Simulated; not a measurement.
# TiRb2Cl6, a composed functional: a self-consistent calculation at fixed positions

Program: an electronic-structure code (development build), plane waves with its own PAW datasets. The cell is a slab in vacuum. It was generated, and needn't be a real material.

## Input

Lengths are in Å, energies in eV and positions fractional. Keys for the starting density, mixing and convergence are left out.

```yaml
crystal:
  lattice:
    - [7.148908, 0.0, 0.0]
    - [-3.276021, 6.177129, 0.0]
    - [0.0, 0.0, 21.89758289]
  atoms:
    - { symbol: Ti, position: [0.964276, 0.038889, 0.3881707] }
    - { symbol: Rb, position: [0.607683, 0.387401, 0.46628642] }
    - { symbol: Rb, position: [0.003415, 0.105781, 0.59276849] }
    - { symbol: Cl, position: [0.158261, 0.870439, 0.46474247] }
    - { symbol: Cl, position: [0.900946, 0.541926, 0.59861423] }
    - { symbol: Cl, position: [0.433896, 0.519656, 0.60549529] }
    - { symbol: Cl, position: [0.604125, 0.862784, 0.45892838] }
    - { symbol: Cl, position: [0.156258, 0.323382, 0.46763972] }
    - { symbol: Cl, position: [0.469196, 0.074991, 0.6118293] }
kpoints:
  mp_grid: { grid: [3, 3, 1], shift: [0.0, 0.0, 0.0] }
magnetization:
  spin_polarized: false
scf:
  occupations: { method: cold, width: 0.096 }
  lower_state_search: "off"
hamiltonian:
  pseudopotentials: { kind: paw }
  xc: { exchange: { slater: 0.22, rpbe: 0.78 }, correlation: lyp }
efield:
  axis: 3
  dipole_correction: true
  amplitude: 0.21
basis:
  ecutwfc: 420
```

## Result

- Free energy: -15408.6731 eV per cell, -1712.0748 eV per atom (its zero depends on the PAW datasets)
- Energy extrapolated to zero smearing: -15408.6526 eV per cell
- Valence electrons: 72
- k-points at the start of the run: 5
- Spin: not polarised

Electrons near each atom are the smooth valence density's integral over a sphere (radii in Å: Ti 1.40, Rb 1.40, Cl 1.28). The spheres may overlap, only waves up to 11 Å⁻¹ are summed, and the values aren't ionic charges.

| Atom | Electrons |
|---|---|
| Ti 1 | 10.37 |
| Rb 2 | 7.43 |
| Rb 3 | 7.44 |
| Cl 4 | 6.07 |
| Cl 5 | 5.98 |
| Cl 6 | 5.97 |
| Cl 7 | 6.08 |
| Cl 8 | 6.15 |
| Cl 9 | 5.95 |

Long-wave Fourier components of the smooth valence density, as its integral over the cell times exp(-iG·r), in electrons:

| h k l | d, Å | Re | Im |
|---|---|---|---|
| 0 0 1 | 21.898 | -61.6 | 3.57 |
| 0 0 2 | 10.949 | 35.7 | -3.76 |
| 0 0 3 | 7.299 | -6.62 | -0.94 |
| 1 0 0 | 6.316 | 6.82 | -0.05 |
| 0 1 0 | 6.177 | 8.99 | -8.19 |
| 1 0 1 | 6.068 | -3.67 | -5.53 |
| 1 0 -1 | 6.068 | -6.44 | 6.24 |
| 1 -1 0 | 6.057 | 13.7 | 1.96 |
| 0 1 1 | 5.945 | -5.43 | -0.45 |
| 0 1 -1 | 5.945 | -8.00 | 13.8 |
| 1 -1 1 | 5.838 | -7.58 | -6.51 |
| 1 -1 -1 | 5.838 | -15.0 | 4.00 |
| 0 0 4 | 5.474 | -13.8 | 9.08 |
| 1 0 2 | 5.471 | -1.18 | 6.50 |

This state isn't known to be the ground state.
